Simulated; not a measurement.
# Sr6P8, r2SCAN: a self-consistent calculation at fixed positions

Program: an electronic-structure code (development build), plane waves with its own PAW datasets. The cell is a slab in vacuum. It was generated, and needn't be a real material.

## Input

Lengths are in Å, energies in eV and positions fractional. Keys for the starting density, mixing and convergence are left out.

```yaml
crystal:
  lattice:
    - [7.651094, 0.0, 0.0]
    - [1.478412, -9.101972, 0.0]
    - [0.0, 0.0, 22.09301768]
  atoms:
    - { symbol: Sr, position: [0.1839, 0.123745, 0.52300536] }
    - { symbol: Sr, position: [0.732906, 0.635585, 0.59650388] }
    - { symbol: P, position: [0.907615, 0.022177, 0.42988406] }
    - { symbol: P, position: [0.185117, 0.001335, 0.38473694] }
    - { symbol: P, position: [0.771273, 0.530234, 0.45212188] }
    - { symbol: P, position: [0.473378, 0.567947, 0.48795843] }
    - { symbol: Sr, position: [0.682391, 0.250124, 0.4956245] }
    - { symbol: Sr, position: [0.551755, 0.855195, 0.42700478] }
    - { symbol: Sr, position: [0.11179, 0.713292, 0.44532563] }
    - { symbol: Sr, position: [0.297796, 0.470057, 0.61526306] }
    - { symbol: P, position: [0.549851, 0.971912, 0.57561524] }
    - { symbol: P, position: [0.001285, 0.306322, 0.60568327] }
    - { symbol: P, position: [0.295059, 0.414572, 0.46257957] }
    - { symbol: P, position: [0.09761, 0.783458, 0.60053401] }
kpoints:
  mp_grid: { grid: [3, 2, 1], shift: [0.0, 0.5, 0.0] }
magnetization:
  spin_polarized: false
scf:
  occupations: { method: gaussian, width: 0.0778 }
  lower_state_search: "off"
hamiltonian:
  pseudopotentials: { kind: paw }
  xc: r2scan
efield:
  axis: 3
  dipole_correction: true
  amplitude: 0.101
basis:
  ecutwfc: 500
```

## Result

- Free energy: -27406.5051 eV per cell, -1957.6075 eV per atom (its zero depends on the PAW datasets)
- Energy extrapolated to zero smearing: -27406.4681 eV per cell
- Valence electrons: 100
- k-points at the start of the run: 3
- Spin: not polarised

Electrons near each atom are the smooth valence density's integral over a sphere (radii in Å: Sr 1.40, P 1.39). The spheres may overlap, only waves up to 11 Å⁻¹ are summed, and the values aren't ionic charges.

| Atom | Electrons |
|---|---|
| Sr 1 | 8.06 |
| Sr 2 | 7.94 |
| P 3 | 4.36 |
| P 4 | 4.27 |
| P 5 | 4.30 |
| P 6 | 4.61 |
| Sr 7 | 8.03 |
| Sr 8 | 7.97 |
| Sr 9 | 8.03 |
| Sr 10 | 8.00 |
| P 11 | 4.05 |
| P 12 | 4.23 |
| P 13 | 4.46 |
| P 14 | 4.02 |

Long-wave Fourier components of the smooth valence density, as its integral over the cell times exp(-iG·r), in electrons:

| h k l | d, Å | Re | Im |
|---|---|---|---|
| 0 0 1 | 22.093 | -87.7 | 5.39 |
| 0 0 2 | 11.046 | 56.8 | -5.94 |
| 0 1 0 | 9.102 | -4.00 | 6.05 |
| 0 1 1 | 8.416 | 6.04 | -14.3 |
| 0 1 -1 | 8.416 | 0.14 | 5.85 |
| 1 0 0 | 7.552 | -0.18 | -6.00 |
| 0 0 3 | 7.364 | -21.6 | 0.20 |
| 1 0 1 | 7.146 | 1.85 | 4.83 |
| 1 0 -1 | 7.146 | 0.41 | 3.55 |
| 0 1 2 | 7.025 | -6.45 | 13.3 |
| 0 1 -2 | 7.025 | 4.70 | -14.6 |
| 1 1 0 | 6.332 | 1.24 | -3.05 |
| 1 0 2 | 6.234 | -4.28 | -1.05 |
| 1 0 -2 | 6.234 | -2.15 | 0.72 |

This state isn't known to be the ground state.
